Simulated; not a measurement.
# Gd4Ge4, PBE: a self-consistent calculation at fixed positions

Program: an electronic-structure code (development build), plane waves with its own PAW datasets. The cell is a known structure type with other elements put in, then strained and with its atoms displaced. It was generated, and needn't be a real material.

## Input

Lengths are in Å, energies in eV and positions fractional. Keys for the starting density, mixing and convergence are left out.

```yaml
crystal:
  lattice:
    - [8.099599, -0.261891, -0.17157]
    - [-0.126725, 3.801673, -0.078875]
    - [-0.123798, -0.117617, 5.570158]
  atoms:
    - { symbol: Gd, position: [0.183148, 0.257062, 0.410127] }
    - { symbol: Gd, position: [0.342401, 0.729362, 0.884238] }
    - { symbol: Gd, position: [0.679136, 0.278261, 0.090702] }
    - { symbol: Gd, position: [0.817475, 0.749974, 0.602843] }
    - { symbol: Ge, position: [0.529798, 0.236132, 0.630386] }
    - { symbol: Ge, position: [0.969943, 0.75127, 0.117854] }
    - { symbol: Ge, position: [0.048149, 0.257788, 0.854782] }
    - { symbol: Ge, position: [0.466054, 0.777649, 0.381395] }
kpoints:
  mp_grid: { grid: [3, 5, 3], shift: [0.5, 0.5, 0.5] }
magnetization:
  spin_polarized: false
scf:
  occupations: { method: fermi_dirac }
  lower_state_search: "off"
hamiltonian:
  pseudopotentials: { kind: paw }
  xc: pbe
basis:
  ecutwfc: 420
```

## Result

- Free energy: -54485.8207 eV per cell, -6810.7276 eV per atom (its zero depends on the PAW datasets)
- Energy extrapolated to zero smearing: -54484.2571 eV per cell
- Valence electrons: 128
- k-points at the start of the run: 23
- Spin: not polarised

Electrons near each atom are the smooth valence density's integral over a sphere (radii in Å: Gd 1.40, Ge 1.40). The spheres may overlap, only waves up to 11 Å⁻¹ are summed, and the values aren't ionic charges.

| Atom | Electrons |
|---|---|
| Gd 1 | 15.97 |
| Gd 2 | 15.98 |
| Gd 3 | 15.96 |
| Gd 4 | 15.96 |
| Ge 5 | 13.45 |
| Ge 6 | 13.18 |
| Ge 7 | 13.24 |
| Ge 8 | 13.38 |

Long-wave Fourier components of the smooth valence density, as its integral over the cell times exp(-iG·r), in electrons:

| h k l | d, Å | Re | Im |
|---|---|---|---|
| 1 0 0 | 8.080 | -2.94 | -0.73 |
| 0 0 1 | 5.562 | -1.65 | 5.01 |
| 1 0 -1 | 4.682 | 10.5 | 3.37 |
| 1 0 1 | 4.487 | 12.6 | 1.32 |
| 2 0 0 | 4.040 | 9.65 | 0.19 |
| 0 1 0 | 3.793 | -2.00 | 0.00 |
| 1 -1 0 | 3.526 | 0.69 | 0.74 |
| 1 1 0 | 3.348 | -3.73 | -1.04 |
| 2 0 -1 | 3.342 | 10.6 | -1.89 |
| 2 0 1 | 3.200 | -6.59 | 0.61 |
| 0 1 -1 | 3.200 | -7.61 | 1.01 |
| 0 1 1 | 3.071 | -0.93 | -0.25 |
| 1 -1 1 | 3.006 | -25.1 | -0.83 |
| 1 -1 -1 | 2.950 | -17.4 | -3.34 |

This state isn't known to be the ground state.
